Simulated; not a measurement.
# Sr4Au4In2, r2SCAN: a self-consistent calculation at fixed positions

Program: an electronic-structure code (development build), plane waves with its own PAW datasets. The cell is a known structure type with other elements put in, at an estimated volume, with no exact symmetry. It was generated, and needn't be a real material.

## Input

Lengths are in Å, energies in eV and positions fractional. Keys for the starting density, mixing and convergence are left out.

```yaml
crystal:
  lattice:
    - [-0.05029782, 6.07879052, -0.0275067]
    - [5.44951742, -3.08309557, -0.02874632]
    - [2.09753, 0.02041284, -8.17658243]
  atoms:
    - { symbol: Sr, position: [0.480561, 0.708167, 0.644333] }
    - { symbol: Sr, position: [0.783743, 0.310545, 0.84948] }
    - { symbol: Sr, position: [0.508892, 0.306343, 0.352204] }
    - { symbol: Sr, position: [0.210253, 0.706485, 0.146565] }
    - { symbol: Au, position: [0.258829, 0.271378, 0.002101] }
    - { symbol: Au, position: [0.983432, 0.725234, 0.500499] }
    - { symbol: Au, position: [0.744208, 0.741055, 0.996046] }
    - { symbol: Au, position: [0.010999, 0.265408, 0.501522] }
    - { symbol: In, position: [0.133464, 0.002258, 0.748811] }
    - { symbol: In, position: [0.865402, 0.008202, 0.248361] }
kpoints:
  mp_grid: { grid: [4, 4, 3], shift: [0.5, 0.0, 0.0] }
magnetization:
  spin_polarized: false
scf:
  occupations: { method: fermi_dirac, width: 0.0222 }
  lower_state_search: "off"
hamiltonian:
  pseudopotentials: { kind: paw }
  xc: r2scan
basis:
  ecutwfc: 500
```

## Result

- Free energy: -78105.3369 eV per cell, -7810.5337 eV per atom (its zero depends on the PAW datasets)
- Energy extrapolated to zero smearing: -78105.3310 eV per cell
- Valence electrons: 142
- k-points at the start of the run: 24
- Spin: not polarised

Electrons near each atom are the smooth valence density's integral over a sphere (radii in Å: Sr 1.40, Au 1.40, In 1.40). The spheres may overlap, only waves up to 11 Å⁻¹ are summed, and the values aren't ionic charges.

| Atom | Electrons |
|---|---|
| Sr 1 | 8.03 |
| Sr 2 | 8.03 |
| Sr 3 | 8.03 |
| Sr 4 | 8.02 |
| Au 5 | 17.91 |
| Au 6 | 17.90 |
| Au 7 | 17.92 |
| Au 8 | 17.92 |
| In 9 | 11.57 |
| In 10 | 11.56 |

Long-wave Fourier components of the smooth valence density, as its integral over the cell times exp(-iG·r), in electrons:

| h k l | d, Å | Re | Im |
|---|---|---|---|
| 0 0 1 | 8.160 | -0.20 | 0.45 |
| 1 -1 0 | 5.300 | 33.6 | 0.66 |
| 0 1 0 | 5.243 | 4.97 | -0.24 |
| 1 0 0 | 5.218 | 33.6 | 0.21 |
| 0 1 1 | 5.037 | 0.10 | 0.17 |
| 1 -1 -1 | 4.714 | 16.5 | 0.35 |
| 1 0 1 | 4.694 | -17.3 | -0.01 |
| 1 -1 1 | 4.217 | 27.4 | 0.10 |
| 1 0 -1 | 4.148 | -26.1 | -0.39 |
| 0 0 2 | 4.080 | 32.2 | -0.53 |
| 0 1 -1 | 3.972 | 1.58 | 0.33 |
| 0 1 2 | 3.714 | -2.40 | -0.29 |
| 1 0 2 | 3.448 | 3.84 | -0.49 |
| 1 -1 -2 | 3.441 | 5.25 | -0.25 |

This state isn't known to be the ground state.
